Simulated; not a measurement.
# ClH3Ba2, PBE: a self-consistent calculation at fixed positions

Program: an electronic-structure code (development build), plane waves with its own PAW datasets. The cell is a known structure type with other elements put in, at an estimated volume. It was generated, and needn't be a real material.

## Input

Lengths are in Å, energies in eV and positions fractional. Keys for the starting density, mixing and convergence are left out.

```yaml
crystal:
  lattice:
    - [2.178814, 3.773816, 0.0]
    - [-2.178814, 3.773816, 0.0]
    - [0.0, 0.0, 7.389515]
  atoms:
    - { symbol: Cl, position: [0.0, 0.0, 0.5] }
    - { symbol: H, position: [0.3333, 0.3334, 0.1455] }
    - { symbol: H, position: [0.6667, 0.6666, 0.8545] }
    - { symbol: H, position: [0.0, 0.0, 0.0] }
    - { symbol: Ba, position: [0.3333, 0.3334, 0.80057] }
    - { symbol: Ba, position: [0.6667, 0.6666, 0.19943] }
kpoints:
  mp_grid: { grid: [5, 5, 3], shift: [0.0, 0.0, 0.0] }
magnetization:
  spin_polarized: false
scf:
  occupations: { method: fermi_dirac }
  lower_state_search: "off"
hamiltonian:
  pseudopotentials: { kind: paw }
  xc: pbe
basis:
  ecutwfc: 420
```

## Result

- Free energy: -13032.5273 eV per cell, -2172.0879 eV per atom (its zero depends on the PAW datasets)
- Energy extrapolated to zero smearing: -13032.5273 eV per cell
- Valence electrons: 30
- k-points at the start of the run: 24
- Spin: not polarised

Electrons near each atom are the smooth valence density's integral over a sphere (radii in Å: Cl 1.28, H 0.66, Ba 1.40). The spheres may overlap, only waves up to 11 Å⁻¹ are summed, and the values aren't ionic charges.

| Atom | Electrons |
|---|---|
| Cl 1 | 6.22 |
| H 2 | 0.67 |
| H 3 | 0.67 |
| H 4 | 0.61 |
| Ba 5 | 7.37 |
| Ba 6 | 7.37 |

Long-wave Fourier components of the smooth valence density, as its integral over the cell times exp(-iG·r), in electrons:

| h k l | d, Å | Re | Im |
|---|---|---|---|
| 0 0 1 | 7.389 | 1.08 | 0.00 |
| 0 1 0 | 3.774 | -0.27 | 0.00 |
| 1 0 0 | 3.774 | -0.27 | 0.00 |
| 1 1 0 | 3.774 | -0.27 | 0.00 |
| 0 0 2 | 3.695 | -2.71 | 0.00 |
| 0 1 1 | 3.361 | 0.52 | 0.00 |
| 0 1 -1 | 3.361 | -10.7 | 0.00 |
| 1 1 1 | 3.361 | -10.7 | 0.00 |
| 1 1 -1 | 3.361 | 0.52 | 0.00 |
| 1 0 1 | 3.361 | 0.52 | 0.00 |
| 1 0 -1 | 3.361 | -10.7 | 0.00 |
| 0 1 2 | 2.640 | 7.35 | 0.00 |
| 0 1 -2 | 2.640 | 4.49 | 0.00 |
| 1 1 2 | 2.640 | 4.49 | 0.00 |

This state isn't known to be the ground state.
